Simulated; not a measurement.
# Si2Rh2Lu, r2SCAN: a self-consistent calculation at fixed positions

Program: an electronic-structure code (development build), plane waves with its own PAW datasets. The cell is a known structure type with other elements put in, at an estimated volume. It was generated, and needn't be a real material.

## Input

Lengths are in Å, energies in eV and positions fractional. Keys for the starting density, mixing and convergence are left out.

```yaml
crystal:
  lattice:
    - [0.0, 4.02242614, 0.0]
    - [4.02242614, 0.0, 0.0]
    - [2.01121357, 2.01121357, -4.89026106]
  atoms:
    - { symbol: Si, position: [0.375, 0.375, 0.25] }
    - { symbol: Si, position: [0.625, 0.625, 0.75] }
    - { symbol: Rh, position: [0.75, 0.25, 0.5] }
    - { symbol: Rh, position: [0.25, 0.75, 0.5] }
    - { symbol: Lu, position: [0.0, 0.0, 0.0] }
kpoints:
  mp_grid: { grid: [5, 5, 4], shift: [0.5, 0.5, 0.5] }
magnetization:
  spin_polarized: false
scf:
  occupations: { method: fermi_dirac }
  lower_state_search: "off"
hamiltonian:
  pseudopotentials: { kind: paw }
  xc: r2scan
basis:
  ecutwfc: 500
```

## Result

- Free energy: -28858.1343 eV per cell, -5771.6269 eV per atom (its zero depends on the PAW datasets)
- Energy extrapolated to zero smearing: -28858.0968 eV per cell
- Valence electrons: 67
- k-points at the start of the run: 30
- Spin: not polarised

Electrons near each atom are the smooth valence density's integral over a sphere (radii in Å: Si 1.40, Rh 1.40, Lu 1.40). The spheres may overlap, only waves up to 11 Å⁻¹ are summed, and the values aren't ionic charges.

| Atom | Electrons |
|---|---|
| Si 1 | 4.03 |
| Si 2 | 4.03 |
| Rh 3 | 16.71 |
| Rh 4 | 16.71 |
| Lu 5 | 22.81 |

Long-wave Fourier components of the smooth valence density, as its integral over the cell times exp(-iG·r), in electrons:

| h k l | d, Å | Re | Im |
|---|---|---|---|
| 0 0 1 | 4.890 | -7.13 | 0.00 |
| 0 1 1 | 3.720 | 16.7 | 0.00 |
| 1 0 1 | 3.720 | 16.7 | 0.00 |
| 0 1 0 | 3.720 | 16.7 | 0.00 |
| 1 0 0 | 3.720 | 16.7 | 0.00 |
| 1 1 1 | 2.844 | -2.10 | 0.00 |
| 1 -1 0 | 2.844 | -2.10 | 0.00 |
| 0 1 2 | 2.533 | 16.2 | 0.00 |
| 1 0 2 | 2.533 | 16.2 | 0.00 |
| 0 1 -1 | 2.533 | 16.2 | 0.00 |
| 1 0 -1 | 2.533 | 16.2 | 0.00 |
| 1 1 0 | 2.459 | 32.6 | 0.00 |
| 1 1 2 | 2.459 | 32.6 | 0.00 |
| 1 -1 1 | 2.459 | 32.6 | 0.00 |

This state isn't known to be the ground state.
